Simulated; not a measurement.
# Cs2Y2Cu2S6, PBE: a self-consistent calculation at fixed positions

Program: an electronic-structure code (development build), plane waves with its own PAW datasets. The cell is a known structure type with other elements put in, then strained and with its atoms displaced. It was generated, and needn't be a real material.

## Input

Lengths are in Å, energies in eV and positions fractional. Keys for the starting density, mixing and convergence are left out.

```yaml
crystal:
  lattice:
    - [4.290289, 0.004523, 0.107732]
    - [2.136566, -7.761823, -0.162869]
    - [-0.278124, -0.29501, -10.481303]
  atoms:
    - { symbol: Cs, position: [0.725599, 0.532083, 0.746538] }
    - { symbol: Cs, position: [0.26522, 0.472896, 0.259219] }
    - { symbol: "Y", position: [0.968712, 0.00968, 0.001528] }
    - { symbol: "Y", position: [0.018546, 0.996998, 0.515943] }
    - { symbol: Cu, position: [0.485167, 0.069691, 0.751761] }
    - { symbol: Cu, position: [0.520039, 0.932692, 0.25077] }
    - { symbol: S, position: [0.054637, 0.895555, 0.745258] }
    - { symbol: S, position: [0.956828, 0.111023, 0.247342] }
    - { symbol: S, position: [0.381774, 0.23465, 0.944236] }
    - { symbol: S, position: [0.631213, 0.784686, 0.441473] }
    - { symbol: S, position: [0.590905, 0.768074, 0.053807] }
    - { symbol: S, position: [0.399066, 0.221631, 0.561883] }
kpoints:
  mp_grid: { grid: [4, 3, 2], shift: [0.5, 0.5, 0.5] }
magnetization:
  spin_polarized: false
scf:
  occupations: { method: fermi_dirac }
  lower_state_search: "off"
hamiltonian:
  pseudopotentials: { kind: paw }
  xc: pbe
basis:
  ecutwfc: 420
```

## Result

- Free energy: -37716.2745 eV per cell, -3143.0229 eV per atom (its zero depends on the PAW datasets)
- Energy extrapolated to zero smearing: -37716.0933 eV per cell
- Valence electrons: 114
- k-points at the start of the run: 12
- Spin: not polarised

Electrons near each atom are the smooth valence density's integral over a sphere (radii in Å: Cs 1.40, Y 1.40, Cu 1.40, S 1.32). The spheres may overlap, only waves up to 11 Å⁻¹ are summed, and the values aren't ionic charges.

| Atom | Electrons |
|---|---|
| Cs 1 | 6.68 |
| Cs 2 | 6.68 |
| Y 3 | 8.75 |
| Y 4 | 8.83 |
| Cu 5 | 18.46 |
| Cu 6 | 18.41 |
| S 7 | 5.38 |
| S 8 | 5.28 |
| S 9 | 5.27 |
| S 10 | 5.31 |
| S 11 | 5.23 |
| S 12 | 5.32 |

Long-wave Fourier components of the smooth valence density, as its integral over the cell times exp(-iG·r), in electrons:

| h k l | d, Å | Re | Im |
|---|---|---|---|
| 0 0 1 | 10.459 | -0.40 | 1.10 |
| 0 1 0 | 7.755 | 48.9 | -0.65 |
| 0 1 1 | 6.403 | 12.8 | -0.14 |
| 0 1 -1 | 6.069 | -13.3 | -1.67 |
| 0 0 2 | 5.229 | -25.4 | -1.32 |
| 0 1 2 | 4.453 | -9.99 | -1.75 |
| 0 1 -2 | 4.227 | -10.4 | 1.77 |
| 1 1 0 | 4.131 | -22.0 | 0.91 |
| 1 0 0 | 4.131 | -24.4 | 0.79 |
| 1 0 -1 | 3.930 | -0.83 | 1.23 |
| 1 1 -1 | 3.889 | 7.78 | -0.68 |
| 0 2 0 | 3.877 | 29.7 | -0.81 |
| 1 1 1 | 3.797 | -6.67 | 1.45 |
| 1 0 1 | 3.760 | -0.18 | 1.32 |

This state isn't known to be the ground state.
